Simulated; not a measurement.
# Mg2Ba2Si2, a composed functional: a self-consistent calculation at fixed positions

Program: an electronic-structure code (development build), plane waves with its own PAW datasets. The cell is strained, with displaced atoms. It was generated, and needn't be a real material.

## Input

Lengths are in Å, energies in eV and positions fractional. Keys for the starting density, mixing and convergence are left out.

```yaml
crystal:
  lattice:
    - [4.954008, -0.196208, 0.003731]
    - [-0.196208, 4.821668, -0.04062]
    - [0.006369, -0.069344, 7.74862]
  atoms:
    - { symbol: Mg, position: [0.053316, 0.024923, 0.019612] }
    - { symbol: Mg, position: [0.509212, 0.577633, 0.036853] }
    - { symbol: Ba, position: [0.472354, 0.967118, 0.692607] }
    - { symbol: Ba, position: [0.960451, 0.456803, 0.361687] }
    - { symbol: Si, position: [0.528539, 0.004315, 0.194854] }
    - { symbol: Si, position: [0.011911, 0.44153, 0.814908] }
kpoints:
  mp_grid: { grid: [4, 4, 3], shift: [0.5, 0.5, 0.5] }
magnetization:
  spin_polarized: false
scf:
  occupations: { method: fermi_dirac, width: 0.03 }
  lower_state_search: "off"
hamiltonian:
  pseudopotentials: { kind: paw }
  xc: { exchange: r2scan, correlation: pbe }
basis:
  ecutwfc: 500
```

## Result

- Free energy: -17060.8387 eV per cell, -2843.4731 eV per atom (its zero depends on the PAW datasets)
- Energy extrapolated to zero smearing: -17060.8387 eV per cell
- Valence electrons: 48
- k-points at the start of the run: 24
- Spin: not polarised

Electrons near each atom are the smooth valence density's integral over a sphere (radii in Å: Mg 1.40, Ba 1.40, Si 1.40). The spheres may overlap, only waves up to 11 Å⁻¹ are summed, and the values aren't ionic charges.

| Atom | Electrons |
|---|---|
| Mg 1 | 8.92 |
| Mg 2 | 8.96 |
| Ba 3 | 7.36 |
| Ba 4 | 7.36 |
| Si 5 | 3.24 |
| Si 6 | 3.12 |

Long-wave Fourier components of the smooth valence density, as the integral over the cell of the density times exp(-iG·r), in electrons:

| h k l | d, Å | Re | Im |
|---|---|---|---|
| 0 0 1 | 7.748 | 12.7 | -1.90 |
| 1 0 0 | 4.942 | -0.55 | -1.57 |
| 0 1 0 | 4.810 | 1.16 | 1.20 |
| 1 0 1 | 4.168 | 0.59 | -6.44 |
| 1 0 -1 | 4.165 | -3.87 | 1.19 |
| 0 1 -1 | 4.118 | 3.07 | -2.76 |
| 0 1 1 | 4.055 | 1.69 | 7.95 |
| 0 0 2 | 3.874 | 6.87 | -3.57 |
| 1 -1 0 | 3.594 | 1.97 | 3.19 |
| 1 1 0 | 3.316 | 2.78 | -10.9 |
| 1 -1 1 | 3.277 | 16.8 | -1.00 |
| 1 -1 -1 | 3.244 | 16.5 | 4.76 |
| 1 1 -1 | 3.062 | 15.5 | -2.61 |
| 1 0 2 | 3.050 | 0.85 | 6.95 |

This state isn't known to be the ground state.
